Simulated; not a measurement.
# SrN8Si6Cr, a composed functional: a self-consistent calculation at fixed positions

Program: an electronic-structure code (development build), plane waves with its own PAW datasets. The cell is a crystal's, with a point defect. It was generated, and needn't be a real material.

## Input

Lengths are in Å, energies in eV and positions fractional. Keys for the starting density, mixing and convergence are left out.

```yaml
crystal:
  lattice:
    - [0.038399, -0.053366, 4.855608]
    - [4.137087, -4.794966, 2.510682]
    - [4.015897, 4.724737, -2.447857]
  atoms:
    - { symbol: Sr, position: [0.676359, 0.481907, 0.502986] }
    - { symbol: "N", position: [0.115524, 0.204106, 0.836495] }
    - { symbol: "N", position: [0.45767, 0.808836, 0.221445] }
    - { symbol: "N", position: [0.991574, 0.999369, 0.380929] }
    - { symbol: "N", position: [0.583079, 0.028059, 0.631094] }
    - { symbol: "N", position: [0.970462, 0.601987, 0.028076] }
    - { symbol: "N", position: [0.593216, 0.392051, 0.017952] }
    - { symbol: Si, position: [0.791148, 0.860366, 0.107237] }
    - { symbol: Si, position: [0.473176, 0.125331, 0.842586] }
    - { symbol: Si, position: [0.315531, 0.060254, 0.383107] }
    - { symbol: Si, position: [0.022514, 0.969099, 0.666049] }
    - { symbol: Si, position: [0.306789, 0.627886, 0.94814] }
    - { symbol: Si, position: [0.928377, 0.371855, 0.076118] }
    - { symbol: "N", position: [0.208771, 0.700803, 0.707094] }
    - { symbol: "N", position: [0.213366, 0.285768, 0.277379] }
    - { symbol: Cr, position: [0.007175, 0.023515, 0.985169] }
kpoints:
  mp_grid: { grid: [4, 3, 3], shift: [0.0, 0.0, 0.5] }
magnetization:
  spin_polarized: false
scf:
  occupations: { method: cold, width: 0.1397 }
  lower_state_search: "off"
hamiltonian:
  pseudopotentials: { kind: paw }
  xc: { exchange: r2scan, correlation: pbesol }
basis:
  ecutwfc: 500
```

## Result

- Free energy: -13889.8158 eV per cell, -868.1135 eV per atom (its zero depends on the PAW datasets)
- Energy extrapolated to zero smearing: -13889.8158 eV per cell
- Valence electrons: 88
- k-points at the start of the run: 19
- Spin: not polarised

Electrons near each atom are the smooth valence density's integral over a sphere (radii in Å: Sr 1.40, N 1.02, Si 1.40, Cr 1.40). The spheres may overlap, only waves up to 11 Å⁻¹ are summed, and the values aren't ionic charges.

| Atom | Electrons |
|---|---|
| Sr 1 | 7.92 |
| N 2 | 5.38 |
| N 3 | 5.00 |
| N 4 | 5.15 |
| N 5 | 5.43 |
| N 6 | 5.27 |
| N 7 | 5.49 |
| Si 8 | 4.55 |
| Si 9 | 5.77 |
| Si 10 | 5.82 |
| Si 11 | 5.17 |
| Si 12 | 5.13 |
| Si 13 | 6.78 |
| N 14 | 5.18 |
| N 15 | 5.32 |
| Cr 16 | 14.45 |

Long-wave Fourier components of the smooth valence density, as its integral over the cell times exp(-iG·r), in electrons:

| h k l | d, Å | Re | Im |
|---|---|---|---|
| 0 1 0 | 6.229 | 12.4 | -4.18 |
| 0 0 1 | 6.125 | 14.1 | 0.13 |
| 0 1 -1 | 4.732 | 3.11 | -3.98 |
| 1 1 -1 | 4.358 | 11.8 | -3.33 |
| 1 0 0 | 4.282 | 11.8 | -2.94 |
| 1 1 0 | 4.199 | 12.2 | -7.45 |
| 1 0 -1 | 4.143 | 12.7 | -3.65 |
| 0 1 1 | 4.076 | 3.61 | 0.70 |
| 1 2 -1 | 3.185 | 11.9 | -2.60 |
| 1 1 -2 | 3.132 | 9.39 | -4.52 |
| 0 2 0 | 3.115 | 12.4 | -3.35 |
| 1 -1 0 | 3.102 | 10.5 | -2.08 |
| 1 0 1 | 3.099 | 13.0 | -0.81 |
| 0 0 2 | 3.062 | 10.6 | 0.79 |

This state isn't known to be the ground state.
